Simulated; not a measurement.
# Ir4Sr2, PBE: a self-consistent calculation at fixed positions

Program: an electronic-structure code (development build), plane waves with its own PAW datasets. The cell is a known structure type with other elements put in, at an estimated volume. It was generated, and needn't be a real material.

## Input

Lengths are in Å, energies in eV and positions fractional. Keys for the starting density, mixing and convergence are left out.

```yaml
crystal:
  lattice:
    - [-2.31830439, 3.72733199, 3.99044452]
    - [4.63660878, 0.0, 0.0]
    - [2.31830439, 3.72733199, -3.99044452]
  atoms:
    - { symbol: Ir, position: [0.216, 0.165, 0.886] }
    - { symbol: Ir, position: [0.614, 0.165, 0.284] }
    - { symbol: Ir, position: [0.784, 0.835, 0.114] }
    - { symbol: Ir, position: [0.386, 0.835, 0.716] }
    - { symbol: Sr, position: [0.788, 0.538, 0.712] }
    - { symbol: Sr, position: [0.212, 0.462, 0.288] }
kpoints:
  mp_grid: { grid: [4, 5, 4], shift: [0.0, 0.5, 0.0] }
magnetization:
  spin_polarized: false
scf:
  occupations: { method: fermi_dirac, width: 0.0997 }
hamiltonian:
  pseudopotentials: { kind: paw }
  xc: pbe
basis:
  ecutwfc: 420
```

## Result

- Free energy: -54828.7866 eV per cell, -9138.1311 eV per atom (its zero depends on the PAW datasets)
- Energy extrapolated to zero smearing: -54828.6053 eV per cell
- Valence electrons: 88
- k-points at the start of the run: 27
- Spin: not polarised

Electrons near each atom are the smooth valence density's integral over a sphere (radii in Å: Ir 1.40, Sr 1.40). The spheres may overlap, only waves up to 11 Å⁻¹ are summed, and the values aren't ionic charges.

| Atom | Electrons |
|---|---|
| Ir 1 | 15.75 |
| Ir 2 | 15.75 |
| Ir 3 | 15.75 |
| Ir 4 | 15.75 |
| Sr 5 | 8.12 |
| Sr 6 | 8.12 |

Long-wave Fourier components of the smooth valence density, as its integral over the cell times exp(-iG·r), in electrons:

| h k l | d, Å | Re | Im |
|---|---|---|---|
| 0 0 1 | 5.448 | 12.0 | 0.00 |
| 1 0 0 | 5.448 | -12.0 | 0.00 |
| 0 1 0 | 4.009 | 13.3 | 0.00 |
| 1 -1 -1 | 4.009 | 13.3 | 0.00 |
| 1 0 -1 | 3.990 | -12.9 | 0.00 |
| 1 0 1 | 3.727 | 26.4 | 0.00 |
| 2 -1 -1 | 2.803 | -14.1 | 0.00 |
| 0 1 -1 | 2.803 | 14.1 | 0.00 |
| 1 1 0 | 2.803 | -14.1 | 0.00 |
| 1 -1 -2 | 2.803 | 14.1 | 0.00 |
| 0 1 2 | 2.730 | 22.5 | 0.00 |
| 1 1 1 | 2.730 | 22.5 | 0.00 |
| 1 -1 1 | 2.730 | 22.5 | 0.00 |
| 2 -1 0 | 2.730 | 22.5 | 0.00 |

This state isn't known to be the ground state.
